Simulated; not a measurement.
# Dy4Ba3O9, PBE: a self-consistent calculation at fixed positions

Program: an electronic-structure code (development build), plane waves with its own PAW datasets. The cell is a known structure type with other elements put in, at an estimated volume. It was generated, and needn't be a real material.

## Input

Lengths are in Å, energies in eV and positions fractional. Keys for the starting density, mixing and convergence are left out.

```yaml
crystal:
  lattice:
    - [3.052992, 5.287933, 0.0]
    - [-3.052992, 5.287933, 0.0]
    - [0.0, -3.525289, 8.35497]
  atoms:
    - { symbol: Dy, position: [0.4373, 0.4373, 0.3119] }
    - { symbol: Ba, position: [0.0, 0.0, 0.0] }
    - { symbol: Dy, position: [0.868, 0.868, 0.604] }
    - { symbol: Ba, position: [0.1747, 0.1747, 0.5241] }
    - { symbol: Dy, position: [0.7331, 0.7331, 0.1993] }
    - { symbol: Dy, position: [0.3178, 0.3178, 0.9534] }
    - { symbol: Ba, position: [0.5868, 0.5868, 0.7604] }
    - { symbol: O, position: [0.146, 0.032, 0.771] }
    - { symbol: O, position: [0.593, 0.146, 0.771] }
    - { symbol: O, position: [0.032, 0.593, 0.771] }
    - { symbol: O, position: [0.112, 0.592, 0.417] }
    - { symbol: O, position: [0.713, 0.112, 0.417] }
    - { symbol: O, position: [0.592, 0.713, 0.417] }
    - { symbol: O, position: [0.056, 0.476, 0.108] }
    - { symbol: O, position: [0.576, 0.056, 0.108] }
    - { symbol: O, position: [0.476, 0.576, 0.108] }
kpoints:
  mp_grid: { grid: [4, 4, 2], shift: [0.5, 0.5, 0.5] }
magnetization:
  spin_polarized: false
scf:
  occupations: { method: fermi_dirac }
  lower_state_search: "off"
hamiltonian:
  pseudopotentials: { kind: paw }
  xc: pbe
basis:
  ecutwfc: 420
```

## Result

- Free energy: -65385.2097 eV per cell, -4086.5756 eV per atom (its zero depends on the PAW datasets)
- Energy extrapolated to zero smearing: -65383.8203 eV per cell
- Valence electrons: 164
- k-points at the start of the run: 16
- Spin: not polarised

Electrons near each atom are the smooth valence density's integral over a sphere (radii in Å: Dy 1.40, Ba 1.40, O 0.95). The spheres may overlap, only waves up to 11 Å⁻¹ are summed, and the values aren't ionic charges.

| Atom | Electrons |
|---|---|
| Dy 1 | 18.26 |
| Ba 2 | 7.44 |
| Dy 3 | 18.14 |
| Ba 4 | 7.40 |
| Dy 5 | 18.42 |
| Dy 6 | 18.30 |
| Ba 7 | 7.38 |
| O 8 | 5.64 |
| O 9 | 5.64 |
| O 10 | 5.64 |
| O 11 | 5.65 |
| O 12 | 5.65 |
| O 13 | 5.65 |
| O 14 | 5.74 |
| O 15 | 5.74 |
| O 16 | 5.74 |

Long-wave Fourier components of the smooth valence density, as its integral over the cell times exp(-iG·r), in electrons:

| h k l | d, Å | Re | Im |
|---|---|---|---|
| 0 0 1 | 8.355 | 3.18 | -10.7 |
| 0 1 0 | 5.174 | -11.5 | 6.99 |
| 1 1 -1 | 5.174 | -11.5 | -6.99 |
| 1 0 0 | 5.174 | -11.5 | 6.99 |
| 0 1 -1 | 4.872 | -17.8 | -38.9 |
| 1 1 0 | 4.872 | -17.8 | 38.9 |
| 1 0 -1 | 4.872 | -17.8 | -38.9 |
| 0 0 2 | 4.178 | -5.11 | -3.16 |
| 0 1 1 | 4.041 | 0.07 | 7.91 |
| 1 1 -2 | 4.041 | 0.07 | -7.91 |
| 1 0 1 | 4.041 | 0.07 | 7.91 |
| 0 1 -2 | 3.638 | -11.3 | 0.12 |
| 1 1 1 | 3.638 | -11.3 | -0.12 |
| 1 0 -2 | 3.638 | -11.3 | 0.12 |

This state isn't known to be the ground state.
